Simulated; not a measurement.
# OsHf, r2SCAN0: a self-consistent calculation at fixed positions

Program: an electronic-structure code (development build), plane waves with its own PAW datasets. The cell is a known structure type with other elements put in, at an estimated volume. It was generated, and needn't be a real material.

## Input

Lengths are in Å, energies in eV and positions fractional. Keys for the starting density, mixing and convergence are left out.

```yaml
crystal:
  lattice:
    - [3.19932707, 0.0, 0.0]
    - [0.0, 3.19932707, 0.0]
    - [0.0, 0.0, 3.19932707]
  atoms:
    - { symbol: Os, position: [0.5, 0.5, 0.5] }
    - { symbol: Hf, position: [0.0, 0.0, 0.0] }
kpoints:
  mp_grid: { grid: [4, 4, 4], shift: [0, 0, 0] }
magnetization:
  spin_polarized: false
scf:
  occupations: { method: fermi_dirac }
hamiltonian:
  pseudopotentials: { kind: paw }
  xc: r2scan0
basis:
  ecutwfc: 500
```

## Result

The hybrid ran on the mesh above. Its free energy and density were then corrected to a 6×6×6 mesh, by adding the change that an r2SCAN run showed between the two meshes.

- Free energy: -27124.0831 eV per cell, -13562.0416 eV per atom (its zero depends on the PAW datasets)
- Valence electrons: 42
- k-points at the start of the run: 10
- Spin: not polarised

Electrons near each atom are the smooth valence density's integral over a sphere (radii in Å: Os 1.40, Hf 1.40). The spheres may overlap, only waves up to 11 Å⁻¹ are summed, and the values aren't ionic charges.

| Atom | Electrons |
|---|---|
| Os 1 | 15.06 |
| Hf 2 | 24.25 |

Long-wave Fourier components of the smooth valence density, as its integral over the cell times exp(-iG·r), in electrons:

| h k l | d, Å | Re | Im |
|---|---|---|---|
| 0 0 1 | 3.199 | 8.41 | 0.00 |
| 0 1 0 | 3.199 | 8.41 | 0.00 |
| 1 0 0 | 3.199 | 8.41 | 0.00 |
| 0 1 1 | 2.262 | 20.1 | 0.00 |
| 0 1 -1 | 2.262 | 20.1 | 0.00 |
| 1 0 1 | 2.262 | 20.1 | 0.00 |
| 1 0 -1 | 2.262 | 20.1 | 0.00 |
| 1 1 0 | 2.262 | 20.1 | 0.00 |
| 1 -1 0 | 2.262 | 20.1 | 0.00 |
| 1 1 1 | 1.847 | 6.73 | 0.00 |
| 1 1 -1 | 1.847 | 6.73 | 0.00 |
| 1 -1 1 | 1.847 | 6.73 | 0.00 |
| 1 -1 -1 | 1.847 | 6.73 | 0.00 |
| 0 0 2 | 1.600 | 11.8 | 0.00 |

This state isn't known to be the ground state.
